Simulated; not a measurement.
# Re2Ba4O12Ca2, a composed functional: a self-consistent calculation at fixed positions

Program: an electronic-structure code (development build), plane waves with its own PAW datasets. The cell is a slab in vacuum. It was generated, and needn't be a real material.

## Input

Lengths are in Å, energies in eV and positions fractional. Keys for the starting density, mixing and convergence are left out.

```yaml
crystal:
  lattice:
    - [5.91441, 0.0, 0.0]
    - [-3.028444, 9.713468, 0.0]
    - [0.0, 0.0, 21.51296719]
  atoms:
    - { symbol: Re, position: [0.886364, 0.184893, 0.43369932] }
    - { symbol: Re, position: [0.595612, 0.630663, 0.55322178] }
    - { symbol: Ba, position: [0.067721, 0.548568, 0.4602981] }
    - { symbol: Ba, position: [0.791919, 0.002064, 0.58089908] }
    - { symbol: Ba, position: [0.713166, 0.826369, 0.40249765] }
    - { symbol: Ba, position: [0.421128, 0.270843, 0.51582277] }
    - { symbol: O, position: [0.201614, 0.296687, 0.40480976] }
    - { symbol: O, position: [0.932983, 0.752627, 0.52679247] }
    - { symbol: O, position: [0.042224, 0.042476, 0.46427325] }
    - { symbol: O, position: [0.766902, 0.499431, 0.58324117] }
    - { symbol: O, position: [0.593576, 0.072964, 0.4543913] }
    - { symbol: O, position: [0.296774, 0.522197, 0.57506145] }
    - { symbol: O, position: [0.742424, 0.316746, 0.40062421] }
    - { symbol: O, position: [0.474471, 0.785061, 0.52185927] }
    - { symbol: O, position: [0.574112, 0.554177, 0.46753303] }
    - { symbol: O, position: [0.286884, 0.008375, 0.58086507] }
    - { symbol: O, position: [0.197928, 0.810098, 0.39511054] }
    - { symbol: O, position: [0.937793, 0.259307, 0.51204822] }
    - { symbol: Ca, position: [0.259812, 0.908728, 0.488289] }
    - { symbol: Ca, position: [0.966712, 0.364055, 0.60488946] }
kpoints:
  mp_grid: { grid: [3, 2, 1], shift: [0.5, 0.5, 0.0] }
magnetization:
  spin_polarized: false
scf:
  occupations: { method: fermi_dirac }
  lower_state_search: "off"
hamiltonian:
  pseudopotentials: { kind: paw }
  xc:
    exchange: { pbe: { weight: 1.0, kappa: 1.234, mu: 0.1403 } }
    correlation: lda
efield:
  axis: 3
  dipole_correction: true
  amplitude: -0.168
basis:
  ecutwfc: 420
```

## Result

- Free energy: -55904.8390 eV per cell, -2795.2420 eV per atom (its zero depends on the PAW datasets)
- Energy extrapolated to zero smearing: -55904.6280 eV per cell
- Valence electrons: 162
- k-points at the start of the run: 3
- Spin: not polarised

Electrons near each atom are the smooth valence density's integral over a sphere (radii in Å: Re 1.40, Ba 1.40, O 0.95, Ca 1.40). The spheres may overlap, only waves up to 11 Å⁻¹ are summed, and the values aren't ionic charges.

| Atom | Electrons |
|---|---|
| Re 1 | 14.46 |
| Re 2 | 13.97 |
| Ba 3 | 7.35 |
| Ba 4 | 7.35 |
| Ba 5 | 7.32 |
| Ba 6 | 7.38 |
| O 7 | 5.55 |
| O 8 | 5.59 |
| O 9 | 5.66 |
| O 10 | 5.66 |
| O 11 | 5.75 |
| O 12 | 5.74 |
| O 13 | 5.57 |
| O 14 | 5.66 |
| O 15 | 5.58 |
| O 16 | 5.50 |
| O 17 | 5.50 |
| O 18 | 5.78 |
| Ca 19 | 8.96 |
| Ca 20 | 8.68 |

Long-wave Fourier components of the smooth valence density, as the integral over the cell of the density times exp(-iG·r), in electrons:

| h k l | d, Å | Re | Im |
|---|---|---|---|
| 0 0 1 | 21.513 | -146 | -2.05 |
| 0 0 2 | 10.757 | 105 | 2.95 |
| 0 1 0 | 9.713 | -0.12 | -4.24 |
| 0 1 1 | 8.853 | -3.64 | -5.86 |
| 0 1 -1 | 8.853 | 3.00 | 11.5 |
| 0 1 2 | 7.209 | 9.34 | 15.7 |
| 0 1 -2 | 7.209 | -6.25 | -14.0 |
| 0 0 3 | 7.171 | -53.1 | -2.07 |
| 0 1 3 | 5.769 | -16.4 | -22.5 |
| 0 1 -3 | 5.769 | 9.88 | 11.8 |
| 1 -1 0 | 5.670 | -1.06 | 14.5 |
| 1 0 0 | 5.646 | 8.29 | 12.0 |
| 1 -1 1 | 5.482 | 1.22 | -8.91 |
| 1 -1 -1 | 5.482 | -1.53 | -15.8 |

This state isn't known to be the ground state.
